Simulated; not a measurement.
# Sr2CoMoO6, a composed functional: a self-consistent calculation at fixed positions

Program: an electronic-structure code (development build), plane waves with its own PAW datasets. The cell is a known structure type with other elements put in, then strained and with its atoms displaced. It was generated, and needn't be a real material.

## Input

Lengths are in Å, energies in eV and positions fractional. Keys for the starting density, mixing and convergence are left out.

```yaml
crystal:
  lattice:
    - [-0.091182, 3.911597, 3.972965]
    - [3.841724, 0.032068, 3.849714]
    - [3.892141, 3.838763, -0.018349]
  atoms:
    - { symbol: Sr, position: [0.277142, 0.211918, 0.260484] }
    - { symbol: Sr, position: [0.748147, 0.747338, 0.765693] }
    - { symbol: Co, position: [0.522498, 0.477294, 0.519446] }
    - { symbol: Mo, position: [0.991042, 0.986513, 0.981702] }
    - { symbol: O, position: [0.762362, 0.222585, 0.265713] }
    - { symbol: O, position: [0.210309, 0.777354, 0.226463] }
    - { symbol: O, position: [0.250334, 0.711291, 0.787334] }
    - { symbol: O, position: [0.752318, 0.263021, 0.752601] }
    - { symbol: O, position: [0.245386, 0.249078, 0.757333] }
    - { symbol: O, position: [0.750232, 0.761211, 0.248865] }
kpoints:
  mp_grid: { grid: [2, 3, 2], shift: [0, 0, 0] }
magnetization:
  spin_polarized: false
scf:
  occupations: { method: fermi_dirac }
hamiltonian:
  pseudopotentials: { kind: paw }
  xc:
    exchange: pbe
    correlation: pbe
    exx: { coeff: 0.207, omega: 0.313 }
basis:
  ecutwfc: 420
```

## Result

The hybrid ran on the mesh above. Its free energy and density were then corrected to a 4×4×4 mesh, by adding the change that a PBE run showed between the two meshes.

- Free energy: -20583.3840 eV per cell, -2058.3384 eV per atom (its zero depends on the PAW datasets)
- Valence electrons: 87
- k-points at the start of the run: 8
- Spin: not polarised

Electrons near each atom are the smooth valence density's integral over a sphere (radii in Å: Sr 1.40, Co 1.39, Mo 1.40, O 0.95). The spheres may overlap, only waves up to 11 Å⁻¹ are summed, and the values aren't ionic charges.

| Atom | Electrons |
|---|---|
| Sr 1 | 8.04 |
| Sr 2 | 8.04 |
| Co 3 | 17.35 |
| Mo 4 | 14.23 |
| O 5 | 5.73 |
| O 6 | 5.81 |
| O 7 | 5.80 |
| O 8 | 5.89 |
| O 9 | 5.72 |
| O 10 | 5.82 |

Long-wave Fourier components of the smooth valence density, as the integral over the cell of the density times exp(-iG·r), in electrons:

| h k l | d, Å | Re | Im |
|---|---|---|---|
| 1 0 0 | 4.610 | -3.41 | 2.84 |
| 0 0 1 | 4.496 | -2.20 | 2.75 |
| 1 1 1 | 4.470 | -3.04 | 4.21 |
| 0 1 0 | 4.421 | -2.27 | -1.24 |
| 1 1 0 | 3.917 | 21.1 | 2.58 |
| 0 1 1 | 3.910 | 21.3 | 0.01 |
| 1 0 1 | 3.858 | 21.2 | -4.10 |
| 1 0 -1 | 2.819 | 19.0 | -1.58 |
| 2 1 1 | 2.786 | 18.4 | -3.52 |
| 1 -1 0 | 2.760 | 18.4 | -4.81 |
| 1 1 2 | 2.733 | 17.9 | -1.44 |
| 1 2 1 | 2.719 | 17.8 | 1.55 |
| 0 1 -1 | 2.713 | 17.2 | 9.41 |
| 2 1 0 | 2.402 | -2.83 | 2.98 |

This state isn't known to be the ground state. Spin polarisation was switched off, and a magnetic state may lie much lower.
